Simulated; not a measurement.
# O4CaGeLi2, r2SCAN: a self-consistent calculation at fixed positions

Program: an electronic-structure code (development build), plane waves with its own PAW datasets. The cell is a known structure type with other elements put in, at an estimated volume, with no exact symmetry. It was generated, and needn't be a real material.

## Input

Lengths are in Å, energies in eV and positions fractional. Keys for the starting density, mixing and convergence are left out.

```yaml
crystal:
  lattice:
    - [-2.55621561, 2.62725124, 3.31592382]
    - [2.5438871, -2.59452634, 3.28080357]
    - [2.50813712, 2.54644886, -3.29041388]
  atoms:
    - { symbol: O, position: [0.346284, 0.341353, 0.386229] }
    - { symbol: O, position: [0.716634, 0.145881, 0.107801] }
    - { symbol: O, position: [0.945635, 0.905627, 0.590972] }
    - { symbol: O, position: [0.051832, 0.670905, 0.98379] }
    - { symbol: Ca, position: [0.475101, 0.46085, 0.969252] }
    - { symbol: Ge, position: [0.023928, 0.007702, 0.018064] }
    - { symbol: Li, position: [0.767072, 0.273959, 0.50548] }
    - { symbol: Li, position: [0.259435, 0.708906, 0.508278] }
kpoints:
  mp_grid: { grid: [5, 5, 5], shift: [0.0, 0.0, 0.0] }
magnetization:
  spin_polarized: false
scf:
  occupations: { method: fermi_dirac, width: 0.0175 }
  lower_state_search: "off"
hamiltonian:
  pseudopotentials: { kind: paw }
  xc: r2scan
basis:
  ecutwfc: 500
```

## Result

- Free energy: -8816.4959 eV per cell, -1102.0620 eV per atom (its zero depends on the PAW datasets)
- Energy extrapolated to zero smearing: -8816.4959 eV per cell
- Valence electrons: 54
- k-points at the start of the run: 63
- Spin: not polarised

Electrons near each atom are the smooth valence density's integral over a sphere (radii in Å: O 0.95, Ca 1.40, Ge 1.40, Li 1.40). The spheres may overlap, only waves up to 11 Å⁻¹ are summed, and the values aren't ionic charges.

| Atom | Electrons |
|---|---|
| O 1 | 5.96 |
| O 2 | 5.79 |
| O 3 | 5.80 |
| O 4 | 5.93 |
| Ca 5 | 8.54 |
| Ge 6 | 15.98 |
| Li 7 | 4.67 |
| Li 8 | 3.62 |

Long-wave Fourier components of the smooth valence density, as the integral over the cell of the density times exp(-iG·r), in electrons:

| h k l | d, Å | Re | Im |
|---|---|---|---|
| 1 0 0 | 4.090 | 9.99 | -1.76 |
| 0 1 -1 | 4.051 | 11.0 | 0.67 |
| 1 0 -1 | 4.018 | 6.35 | -1.91 |
| 0 1 0 | 4.003 | 5.45 | -3.32 |
| 1 -1 0 | 3.648 | 14.5 | -3.81 |
| 0 0 1 | 3.581 | 13.3 | -3.04 |
| 1 1 -1 | 3.298 | 9.93 | 0.62 |
| 1 -1 1 | 2.586 | 6.28 | -0.95 |
| 1 -1 -1 | 2.526 | 2.62 | -3.48 |
| 2 0 -1 | 2.458 | 14.9 | -15.1 |
| 0 2 -1 | 2.435 | 14.6 | -12.2 |
| 1 1 0 | 2.431 | 18.5 | 13.6 |
| 1 1 -2 | 2.421 | 15.6 | 12.8 |
| 2 -1 0 | 2.196 | 1.39 | -9.72 |

This state isn't known to be the ground state.
